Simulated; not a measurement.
# Ti8Te8, PBE: a self-consistent calculation at fixed positions

Program: an electronic-structure code (development build), plane waves with its own PAW datasets. The cell is a slab in vacuum. It was generated, and needn't be a real material.

## Input

Lengths are in Å, energies in eV and positions fractional. Keys for the starting density, mixing and convergence are left out.

```yaml
crystal:
  lattice:
    - [3.926554, 0.0, 0.0]
    - [-1.981786, -3.4094, 0.0]
    - [0.0, 0.0, 38.95250692]
  atoms:
    - { symbol: Ti, position: [0.03578, 0.998948, 0.28277935] }
    - { symbol: Ti, position: [0.046533, 0.024802, 0.44076291] }
    - { symbol: Ti, position: [0.937282, 0.9996, 0.59661189] }
    - { symbol: Ti, position: [0.003959, 0.981332, 0.75280186] }
    - { symbol: Ti, position: [0.993208, 0.962673, 0.21088013] }
    - { symbol: Ti, position: [0.003991, 0.031091, 0.36197087] }
    - { symbol: Ti, position: [0.012974, 0.062824, 0.51517334] }
    - { symbol: Ti, position: [0.036389, 0.015636, 0.6756864] }
    - { symbol: Te, position: [0.663671, 0.334185, 0.32283539] }
    - { symbol: Te, position: [0.66746, 0.343007, 0.48019092] }
    - { symbol: Te, position: [0.635066, 0.318857, 0.63821653] }
    - { symbol: Te, position: [0.722686, 0.4008, 0.78911987] }
    - { symbol: Te, position: [0.331711, 0.722171, 0.25001744] }
    - { symbol: Te, position: [0.317394, 0.622707, 0.39830077] }
    - { symbol: Te, position: [0.284559, 0.6573, 0.56453652] }
    - { symbol: Te, position: [0.313821, 0.644448, 0.70925826] }
kpoints:
  mp_grid: { grid: [5, 5, 1], shift: [0.5, 0.0, 0.0] }
magnetization:
  spin_polarized: false
scf:
  occupations: { method: fermi_dirac }
hamiltonian:
  pseudopotentials: { kind: paw }
  xc: pbe
basis:
  ecutwfc: 420
efield:
  axis: 3
  dipole_correction: true
```

## Result

- Free energy: -75839.8963 eV per cell, -4739.9935 eV per atom (its zero depends on the PAW datasets)
- Energy extrapolated to zero smearing: -75839.5789 eV per cell
- Valence electrons: 224
- k-points at the start of the run: 13
- Spin: not polarised

Electrons near each atom are the smooth valence density's integral over a sphere (radii in Å: Ti 1.40, Te 1.40). The spheres may overlap, only waves up to 11 Å⁻¹ are summed, and the values aren't ionic charges.

| Atom | Electrons |
|---|---|
| Ti 1 | 11.36 |
| Ti 2 | 11.04 |
| Ti 3 | 11.21 |
| Ti 4 | 11.03 |
| Ti 5 | 10.77 |
| Ti 6 | 11.18 |
| Ti 7 | 11.03 |
| Ti 8 | 11.32 |
| Te 9 | 14.40 |
| Te 10 | 14.47 |
| Te 11 | 14.42 |
| Te 12 | 14.28 |
| Te 13 | 14.54 |
| Te 14 | 14.43 |
| Te 15 | 14.41 |
| Te 16 | 14.45 |

Long-wave Fourier components of the smooth valence density, as its integral over the cell times exp(-iG·r), in electrons:

| h k l | d, Å | Re | Im |
|---|---|---|---|
| 0 0 1 | 38.953 | -106 | 1.43 |
| 0 0 2 | 19.476 | -42.5 | 0.66 |
| 0 0 3 | 12.984 | 20.6 | 0.80 |
| 0 0 4 | 9.738 | 27.2 | -1.73 |
| 0 0 5 | 7.790 | 5.49 | -4.34 |
| 0 0 6 | 6.492 | -14.4 | 4.56 |
| 0 0 7 | 5.565 | -13.9 | 3.12 |
| 0 0 8 | 4.869 | 3.87 | 1.24 |
| 0 0 9 | 4.328 | 9.52 | -13.8 |
| 0 0 10 | 3.895 | 10.7 | 11.3 |
| 0 0 11 | 3.541 | -13.3 | -1.83 |
| 1 -1 0 | 3.411 | 20.3 | -4.18 |
| 0 1 0 | 3.409 | 17.9 | -2.76 |
| 1 -1 1 | 3.398 | -5.21 | -8.61 |

This state isn't known to be the ground state.
